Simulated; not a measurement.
# Al11IrMn3, r2SCAN: a self-consistent calculation at fixed positions

Program: an electronic-structure code (development build), plane waves with its own PAW datasets. The cell is a crystal's, with a point defect. It was generated, and needn't be a real material.

## Input

Lengths are in Å, energies in eV and positions fractional. Keys for the starting density, mixing and convergence are left out.

```yaml
crystal:
  lattice:
    - [5.086893, -0.026831, -0.054519]
    - [-2.351503, 8.79389, 0.141071]
    - [-0.968529, -0.120347, 5.03482]
  atoms:
    - { symbol: Al, position: [0.723831, 0.377521, 0.196808] }
    - { symbol: Al, position: [0.264099, 0.619621, 0.801361] }
    - { symbol: Al, position: [0.005904, 0.001793, 0.008472] }
    - { symbol: Al, position: [0.896862, 0.117397, 0.480321] }
    - { symbol: Al, position: [0.109781, 0.888827, 0.518672] }
    - { symbol: Ir, position: [0.85346, 0.396689, 0.701099] }
    - { symbol: Mn, position: [0.163508, 0.605749, 0.312209] }
    - { symbol: Al, position: [0.167112, 0.325779, 0.047258] }
    - { symbol: Al, position: [0.838523, 0.684763, 0.944038] }
    - { symbol: Al, position: [0.518499, 0.123262, 0.834365] }
    - { symbol: Al, position: [0.475518, 0.884945, 0.1499] }
    - { symbol: Mn, position: [0.387858, 0.132321, 0.306503] }
    - { symbol: Mn, position: [0.597597, 0.863919, 0.662175] }
    - { symbol: Al, position: [0.33567, 0.364625, 0.570918] }
    - { symbol: Al, position: [0.667472, 0.636845, 0.442929] }
kpoints:
  mp_grid: { grid: [4, 2, 4], shift: [0.0, 0.5, 0.0] }
magnetization:
  spin_polarized: false
scf:
  occupations: { method: fermi_dirac }
  lower_state_search: "off"
hamiltonian:
  pseudopotentials: { kind: paw }
  xc: r2scan
basis:
  ecutwfc: 500
```

## Result

- Free energy: -29608.4402 eV per cell, -1973.8960 eV per atom (its zero depends on the PAW datasets)
- Energy extrapolated to zero smearing: -29608.3493 eV per cell
- Valence electrons: 95
- k-points at the start of the run: 16
- Spin: not polarised

Electrons near each atom are the smooth valence density's integral over a sphere (radii in Å: Al 1.40, Ir 1.40, Mn 1.40). The spheres may overlap, only waves up to 11 Å⁻¹ are summed, and the values aren't ionic charges.

| Atom | Electrons |
|---|---|
| Al 1 | 2.31 |
| Al 2 | 2.38 |
| Al 3 | 2.37 |
| Al 4 | 2.19 |
| Al 5 | 2.23 |
| Ir 6 | 16.25 |
| Mn 7 | 14.66 |
| Al 8 | 2.48 |
| Al 9 | 2.27 |
| Al 10 | 2.19 |
| Al 11 | 2.19 |
| Mn 12 | 14.90 |
| Mn 13 | 14.81 |
| Al 14 | 2.36 |
| Al 15 | 2.33 |

Long-wave Fourier components of the smooth valence density, as its integral over the cell times exp(-iG·r), in electrons:

| h k l | d, Å | Re | Im |
|---|---|---|---|
| 0 1 0 | 8.781 | -4.02 | -0.67 |
| 0 0 1 | 5.025 | -19.3 | 0.25 |
| 1 0 0 | 4.813 | -4.93 | -1.34 |
| 1 -1 0 | 4.778 | -24.4 | 0.66 |
| 0 2 0 | 4.391 | 3.59 | 0.47 |
| 0 1 -1 | 4.384 | 2.57 | -0.36 |
| 0 1 1 | 4.340 | -2.48 | -4.21 |
| 1 0 -1 | 3.875 | 33.8 | -1.61 |
| 1 -1 -1 | 3.841 | 21.3 | -1.16 |
| 1 1 0 | 3.821 | -21.4 | -1.64 |
| 1 -2 0 | 3.770 | 37.0 | -0.72 |
| 0 2 -1 | 3.326 | 36.9 | -0.75 |
| 1 1 -1 | 3.308 | -14.7 | 0.33 |
| 0 2 1 | 3.287 | -38.4 | -1.00 |

This state isn't known to be the ground state.
